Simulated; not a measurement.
# O8Hg2S2, r2SCAN: a self-consistent calculation at fixed positions

Program: an electronic-structure code (development build), plane waves with its own PAW datasets. The cell is a slab in vacuum. It was generated, and needn't be a real material.

## Input

Lengths are in Å, energies in eV and positions fractional. Keys for the starting density, mixing and convergence are left out.

```yaml
crystal:
  lattice:
    - [6.700191, 0.0, 0.0]
    - [0.013504, 6.513352, 0.0]
    - [0.0, 0.0, 20.07148966]
  atoms:
    - { symbol: O, position: [0.111863, 0.998858, 0.43182498] }
    - { symbol: O, position: [0.652144, 0.500631, 0.44940054] }
    - { symbol: O, position: [0.747787, 0.005375, 0.43785848] }
    - { symbol: O, position: [0.628331, 0.497105, 0.56817502] }
    - { symbol: O, position: [0.953454, 0.186429, 0.52011286] }
    - { symbol: O, position: [0.955184, 0.807091, 0.51934142] }
    - { symbol: O, position: [0.395096, 0.690209, 0.49742122] }
    - { symbol: O, position: [0.394312, 0.308521, 0.49907978] }
    - { symbol: Hg, position: [0.435062, 0.002036, 0.47925531] }
    - { symbol: Hg, position: [0.008567, 0.5062, 0.50509094] }
    - { symbol: S, position: [0.932556, 0.995373, 0.47832352] }
    - { symbol: S, position: [0.510158, 0.497277, 0.50416952] }
kpoints:
  mp_grid: { grid: [3, 3, 1], shift: [0.5, 0.0, 0.0] }
magnetization:
  spin_polarized: false
scf:
  occupations: { method: fermi_dirac }
hamiltonian:
  pseudopotentials: { kind: paw }
  xc: r2scan
basis:
  ecutwfc: 500
efield:
  axis: 3
  dipole_correction: true
```

## Result

- Free energy: -34005.8612 eV per cell, -2833.8218 eV per atom (its zero depends on the PAW datasets)
- Energy extrapolated to zero smearing: -34005.8603 eV per cell
- Valence electrons: 100
- k-points at the start of the run: 5
- Spin: not polarised

Electrons near each atom are the smooth valence density's integral over a sphere (radii in Å: O 0.95, Hg 1.40, S 1.32). The spheres may overlap, only waves up to 11 Å⁻¹ are summed, and the values aren't ionic charges.

| Atom | Electrons |
|---|---|
| O 1 | 5.88 |
| O 2 | 5.98 |
| O 3 | 5.92 |
| O 4 | 5.87 |
| O 5 | 5.92 |
| O 6 | 5.98 |
| O 7 | 5.99 |
| O 8 | 6.03 |
| Hg 9 | 18.53 |
| Hg 10 | 18.41 |
| S 11 | 9.71 |
| S 12 | 10.23 |

Long-wave Fourier components of the smooth valence density, as its integral over the cell times exp(-iG·r), in electrons:

| h k l | d, Å | Re | Im |
|---|---|---|---|
| 0 0 1 | 20.072 | -96.7 | -5.37 |
| 0 0 2 | 10.036 | 87.3 | 9.85 |
| 1 0 0 | 6.700 | -0.16 | 1.53 |
| 0 0 3 | 6.691 | -73.8 | -12.7 |
| 0 1 0 | 6.513 | -0.05 | 0.33 |
| 1 0 1 | 6.355 | -0.74 | 0.16 |
| 1 0 -1 | 6.355 | 0.75 | -1.74 |
| 0 1 1 | 6.195 | 0.43 | -8.49 |
| 0 1 -1 | 6.195 | 0.34 | 7.79 |
| 1 0 2 | 5.572 | 1.76 | -3.61 |
| 1 0 -2 | 5.572 | -0.89 | 1.11 |
| 0 1 2 | 5.463 | -1.41 | 15.2 |
| 0 1 -2 | 5.463 | -1.26 | -14.4 |
| 0 0 4 | 5.018 | 58.4 | 13.7 |

This state isn't known to be the ground state.
